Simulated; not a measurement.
# Gd2Zn6Ge3, PBE: a self-consistent calculation at fixed positions

Program: an electronic-structure code (development build), plane waves with its own PAW datasets. The cell is a slab in vacuum. It was generated, and needn't be a real material.

## Input

Lengths are in Å, energies in eV and positions fractional. Keys for the starting density, mixing and convergence are left out.

```yaml
crystal:
  lattice:
    - [4.049902, 0.0, 0.0]
    - [0.196943, -7.471832, 0.0]
    - [0.0, 0.0, 14.564795]
  atoms:
    - { symbol: Gd, position: [0.034881, 0.728422, 0.380085] }
    - { symbol: Gd, position: [0.976763, 0.749807, 0.066858] }
    - { symbol: Zn, position: [0.496823, 0.373822, 0.074883] }
    - { symbol: Zn, position: [0.511335, 0.37912, 0.355928] }
    - { symbol: Zn, position: [0.558939, 0.948605, 0.234966] }
    - { symbol: Ge, position: [0.455722, 0.072218, 0.371876] }
    - { symbol: Ge, position: [0.507609, 0.066522, 0.038069] }
    - { symbol: Ge, position: [0.528313, 0.621457, 0.2463] }
    - { symbol: Zn, position: [0.045232, 0.158177, 0.336418] }
    - { symbol: Zn, position: [0.980323, 0.108352, 0.127193] }
    - { symbol: Zn, position: [0.962019, 0.447141, 0.2279] }
kpoints:
  mp_grid: { grid: [5, 3, 1], shift: [0.0, 0.0, 0.0] }
magnetization:
  spin_polarized: false
scf:
  occupations: { method: fermi_dirac }
  lower_state_search: "off"
hamiltonian:
  pseudopotentials: { kind: paw }
  xc: pbe
basis:
  ecutwfc: 420
```

## Result

- Free energy: -51445.8437 eV per cell, -4676.8949 eV per atom (its zero depends on the PAW datasets)
- Energy extrapolated to zero smearing: -51444.9298 eV per cell
- Valence electrons: 150
- k-points at the start of the run: 8
- Spin: not polarised

Electrons near each atom are the smooth valence density's integral over a sphere (radii in Å: Gd 1.40, Zn 1.40, Ge 1.40). The spheres may overlap, only waves up to 11 Å⁻¹ are summed, and the values aren't ionic charges.

| Atom | Electrons |
|---|---|
| Gd 1 | 15.85 |
| Gd 2 | 15.79 |
| Zn 3 | 11.10 |
| Zn 4 | 11.43 |
| Zn 5 | 11.43 |
| Ge 6 | 13.89 |
| Ge 7 | 13.00 |
| Ge 8 | 13.30 |
| Zn 9 | 12.12 |
| Zn 10 | 11.41 |
| Zn 11 | 11.49 |

Long-wave Fourier components of the smooth valence density, as its integral over the cell times exp(-iG·r), in electrons:

| h k l | d, Å | Re | Im |
|---|---|---|---|
| 0 0 1 | 14.565 | 15.5 | -103 |
| 0 1 0 | 7.472 | 11.0 | -2.33 |
| 0 0 2 | 7.282 | -13.6 | 5.84 |
| 0 1 1 | 6.648 | 3.42 | -2.40 |
| 0 1 -1 | 6.648 | 6.84 | 1.45 |
| 0 1 2 | 5.215 | 14.4 | 0.01 |
| 0 1 -2 | 5.215 | 10.8 | -1.24 |
| 0 0 3 | 4.855 | 37.2 | -31.1 |
| 0 1 3 | 4.071 | 2.22 | -21.3 |
| 0 1 -3 | 4.071 | 13.9 | 9.85 |
| 1 0 0 | 4.048 | -7.86 | 3.26 |
| 1 0 1 | 3.901 | 1.99 | 13.0 |
| 1 0 -1 | 3.901 | -4.83 | 4.25 |
| 0 2 0 | 3.736 | 3.81 | -18.2 |

This state isn't known to be the ground state.
